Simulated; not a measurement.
# Pb2Ti2O6, r2SCAN: a self-consistent calculation at fixed positions

Program: an electronic-structure code (development build), plane waves with its own PAW datasets. The cell is a known structure type with other elements put in, at an estimated volume. It was generated, and needn't be a real material.

## Input

Lengths are in Å, energies in eV and positions fractional. Keys for the starting density, mixing and convergence are left out.

```yaml
crystal:
  lattice:
    - [2.471155, -1.821896, -4.540146]
    - [0.0, 3.070162, -4.540146]
    - [3.60674, 1.821896, 4.540146]
  atoms:
    - { symbol: Pb, position: [0.342, 0.342, 0.026] }
    - { symbol: Pb, position: [0.658, 0.658, 0.974] }
    - { symbol: Ti, position: [0.156, 0.156, 0.468] }
    - { symbol: Ti, position: [0.844, 0.844, 0.532] }
    - { symbol: O, position: [0.54, 0.97, 0.77] }
    - { symbol: O, position: [0.26, 0.54, 0.77] }
    - { symbol: O, position: [0.97, 0.26, 0.77] }
    - { symbol: O, position: [0.46, 0.03, 0.23] }
    - { symbol: O, position: [0.74, 0.46, 0.23] }
    - { symbol: O, position: [0.03, 0.74, 0.23] }
kpoints:
  mp_grid: { grid: [4, 4, 4], shift: [0.0, 0.0, 0.0] }
magnetization:
  spin_polarized: false
scf:
  occupations: { method: fermi_dirac }
  lower_state_search: "off"
hamiltonian:
  pseudopotentials: { kind: paw }
  xc: r2scan
basis:
  ecutwfc: 500
```

## Result

- Free energy: -32260.0956 eV per cell, -3226.0096 eV per atom (its zero depends on the PAW datasets)
- Energy extrapolated to zero smearing: -32259.9764 eV per cell
- Valence electrons: 88
- k-points at the start of the run: 14
- Spin: not polarised

Electrons near each atom are the smooth valence density's integral over a sphere (radii in Å: Pb 1.40, Ti 1.40, O 0.95). The spheres may overlap, only waves up to 11 Å⁻¹ are summed, and the values aren't ionic charges.

| Atom | Electrons |
|---|---|
| Pb 1 | 12.50 |
| Pb 2 | 12.50 |
| Ti 3 | 10.66 |
| Ti 4 | 10.66 |
| O 5 | 5.73 |
| O 6 | 5.73 |
| O 7 | 5.73 |
| O 8 | 5.73 |
| O 9 | 5.73 |
| O 10 | 5.73 |

Long-wave Fourier components of the smooth valence density, as the integral over the cell of the density times exp(-iG·r), in electrons:

| h k l | d, Å | Re | Im |
|---|---|---|---|
| 0 0 1 | 5.189 | 6.57 | 0.00 |
| 0 1 0 | 4.540 | -1.44 | 0.00 |
| 1 0 0 | 4.540 | -1.44 | 0.00 |
| 1 1 -1 | 4.540 | -1.44 | 0.00 |
| 1 0 -1 | 4.053 | -20.1 | 0.00 |
| 0 1 -1 | 4.053 | -20.1 | 0.00 |
| 1 1 0 | 4.053 | -20.1 | 0.00 |
| 1 1 -2 | 3.010 | -15.4 | 0.00 |
| 0 1 1 | 3.010 | -15.4 | 0.00 |
| 1 0 1 | 3.010 | -15.4 | 0.00 |
| 1 2 -1 | 2.740 | 15.7 | 0.00 |
| 1 -1 0 | 2.740 | 15.7 | 0.00 |
| 2 1 -1 | 2.740 | 15.7 | 0.00 |
| 0 1 -2 | 2.603 | -1.33 | 0.00 |

This state isn't known to be the ground state.
